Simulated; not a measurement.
# In4Sr2Se8, a composed functional: a self-consistent calculation at fixed positions

Program: an electronic-structure code (development build), plane waves with its own PAW datasets. The cell is a known structure type with other elements put in, then strained and with its atoms displaced. It was generated, and needn't be a real material.

## Input

Lengths are in Å, energies in eV and positions fractional. Keys for the starting density, mixing and convergence are left out.

```yaml
crystal:
  lattice:
    - [3.13386, 5.556184, -0.037704]
    - [3.209369, -5.599978, -0.025905]
    - [0.109797, 0.011812, -11.272673]
  atoms:
    - { symbol: In, position: [0.197805, 0.741565, 0.005699] }
    - { symbol: In, position: [0.767275, 0.244719, 0.005088] }
    - { symbol: In, position: [0.73915, 0.209734, 0.509106] }
    - { symbol: In, position: [0.219912, 0.742688, 0.493257] }
    - { symbol: Sr, position: [0.517059, 0.486729, 0.740019] }
    - { symbol: Sr, position: [0.491298, 0.478518, 0.242741] }
    - { symbol: Se, position: [0.658451, 0.791011, 0.009207] }
    - { symbol: Se, position: [0.328973, 0.201712, 0.99767] }
    - { symbol: Se, position: [0.805235, 0.671078, 0.496936] }
    - { symbol: Se, position: [0.176722, 0.343049, 0.490041] }
    - { symbol: Se, position: [0.521604, 0.02127, 0.688377] }
    - { symbol: Se, position: [0.994526, 0.480615, 0.824901] }
    - { symbol: Se, position: [0.497858, 0.994544, 0.311588] }
    - { symbol: Se, position: [0.989356, 0.470438, 0.184827] }
kpoints:
  mp_grid: { grid: [4, 3, 2], shift: [0.5, 0.5, 0.0] }
magnetization:
  spin_polarized: false
scf:
  occupations: { method: methfessel_paxton, width: 0.0899 }
  lower_state_search: "off"
hamiltonian:
  pseudopotentials: { kind: paw }
  xc: { exchange: slater, correlation: none }
basis:
  ecutwfc: 420
```

## Result

- Free energy: -70426.8513 eV per cell, -5030.4894 eV per atom (its zero depends on the PAW datasets)
- Energy extrapolated to zero smearing: -70426.8513 eV per cell
- Valence electrons: 200
- k-points at the start of the run: 12
- Spin: not polarised

Electrons near each atom are the smooth valence density's integral over a sphere (radii in Å: In 1.40, Sr 1.40, Se 1.40). The spheres may overlap, only waves up to 11 Å⁻¹ are summed, and the values aren't ionic charges.

| Atom | Electrons |
|---|---|
| In 1 | 11.54 |
| In 2 | 11.63 |
| In 3 | 11.64 |
| In 4 | 11.60 |
| Sr 5 | 7.95 |
| Sr 6 | 7.98 |
| Se 7 | 14.95 |
| Se 8 | 14.94 |
| Se 9 | 15.03 |
| Se 10 | 15.12 |
| Se 11 | 15.03 |
| Se 12 | 15.05 |
| Se 13 | 14.94 |
| Se 14 | 15.04 |

Long-wave Fourier components of the smooth valence density, as its integral over the cell times exp(-iG·r), in electrons:

| h k l | d, Å | Re | Im |
|---|---|---|---|
| 0 0 1 | 11.271 | 1.40 | -3.02 |
| 0 0 2 | 5.636 | 46.0 | -1.20 |
| 1 -1 0 | 5.578 | -47.7 | 2.23 |
| 0 1 0 | 5.546 | -19.3 | -6.18 |
| 1 0 0 | 5.481 | -12.2 | 4.30 |
| 0 1 1 | 5.008 | 0.11 | -1.35 |
| 1 -1 1 | 5.004 | 4.14 | -2.16 |
| 1 -1 -1 | 4.995 | -0.88 | -1.59 |
| 1 0 1 | 4.965 | -2.79 | -1.56 |
| 0 1 -1 | 4.945 | -4.80 | -2.80 |
| 1 0 -1 | 4.894 | 3.82 | -0.42 |
| 0 1 2 | 3.985 | 4.30 | 4.41 |
| 1 -1 2 | 3.969 | 18.7 | 0.14 |
| 1 0 2 | 3.966 | 21.8 | 2.03 |

This state isn't known to be the ground state.
